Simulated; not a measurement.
# Cl2B2N2H10, r2SCAN: a self-consistent calculation at fixed positions

Program: an electronic-structure code (development build), plane waves with its own PAW datasets. The cell is a known structure type with other elements put in, at an estimated volume, with no exact symmetry. It was generated, and needn't be a real material.

## Input

Lengths are in Å, energies in eV and positions fractional. Keys for the starting density, mixing and convergence are left out.

```yaml
crystal:
  lattice:
    - [3.39871156, 2.99886112, -0.0113788]
    - [3.39112435, -2.99027497, -0.00315882]
    - [0.01798416, 0.01150656, -8.41576367]
  atoms:
    - { symbol: Cl, position: [0.668606, 0.327814, 0.152081] }
    - { symbol: Cl, position: [0.323846, 0.667715, 0.66347] }
    - { symbol: B, position: [0.861516, 0.153002, 0.972173] }
    - { symbol: B, position: [0.134193, 0.85134, 0.483438] }
    - { symbol: "N", position: [0.111512, 0.899013, 0.044829] }
    - { symbol: "N", position: [0.900473, 0.113975, 0.544683] }
    - { symbol: H, position: [0.965449, 0.316873, 0.922847] }
    - { symbol: H, position: [0.035478, 0.686641, 0.414562] }
    - { symbol: H, position: [0.69736, 0.005553, 0.899607] }
    - { symbol: H, position: [0.318309, 0.981083, 0.409344] }
    - { symbol: H, position: [0.219641, 0.787929, 0.95209] }
    - { symbol: H, position: [0.786356, 0.214615, 0.467442] }
    - { symbol: H, position: [0.997126, 0.737031, 0.127673] }
    - { symbol: H, position: [0.008789, 0.242738, 0.629518] }
    - { symbol: H, position: [0.252664, 0.973043, 0.123164] }
    - { symbol: H, position: [0.732449, 0.021467, 0.609517] }
kpoints:
  mp_grid: { grid: [4, 4, 2], shift: [0.0, 0.5, 0.5] }
magnetization:
  spin_polarized: false
scf:
  occupations: { method: fermi_dirac }
  lower_state_search: "off"
hamiltonian:
  pseudopotentials: { kind: paw }
  xc: r2scan
basis:
  ecutwfc: 500
```

## Result

- Free energy: -3415.7414 eV per cell, -213.4838 eV per atom (its zero depends on the PAW datasets)
- Energy extrapolated to zero smearing: -3415.7414 eV per cell
- Valence electrons: 40
- k-points at the start of the run: 16
- Spin: not polarised

Electrons near each atom are the smooth valence density's integral over a sphere (radii in Å: Cl 1.28, B 1.15, N 1.02, H 0.66). The spheres may overlap, only waves up to 11 Å⁻¹ are summed, and the values aren't ionic charges.

| Atom | Electrons |
|---|---|
| Cl 1 | 6.34 |
| Cl 2 | 6.33 |
| B 3 | 3.76 |
| B 4 | 3.74 |
| N 5 | 5.47 |
| N 6 | 5.63 |
| H 7 | 0.98 |
| H 8 | 0.90 |
| H 9 | 0.79 |
| H 10 | 0.78 |
| H 11 | 0.94 |
| H 12 | 1.16 |
| H 13 | 0.70 |
| H 14 | 0.83 |
| H 15 | 0.97 |
| H 16 | 0.87 |

Long-wave Fourier components of the smooth valence density, as its integral over the cell times exp(-iG·r), in electrons:

| h k l | d, Å | Re | Im |
|---|---|---|---|
| 0 0 1 | 8.416 | 0.31 | 0.45 |
| 1 0 0 | 4.497 | 7.19 | -0.32 |
| 0 1 0 | 4.486 | 6.75 | -0.27 |
| 0 0 2 | 4.208 | 9.59 | -11.3 |
| 1 0 1 | 3.974 | 3.22 | 2.23 |
| 0 1 1 | 3.960 | -3.53 | -1.99 |
| 1 0 -1 | 3.958 | -3.89 | 1.84 |
| 0 1 -1 | 3.957 | 3.39 | -1.80 |
| 1 1 0 | 3.395 | 19.2 | -0.31 |
| 1 1 1 | 3.153 | 0.11 | -0.16 |
| 1 1 -1 | 3.144 | 0.28 | -0.69 |
| 1 0 2 | 3.080 | 8.34 | 0.97 |
| 0 1 2 | 3.070 | 7.74 | 0.14 |
| 0 1 -2 | 3.068 | 8.43 | -1.41 |

This state isn't known to be the ground state.
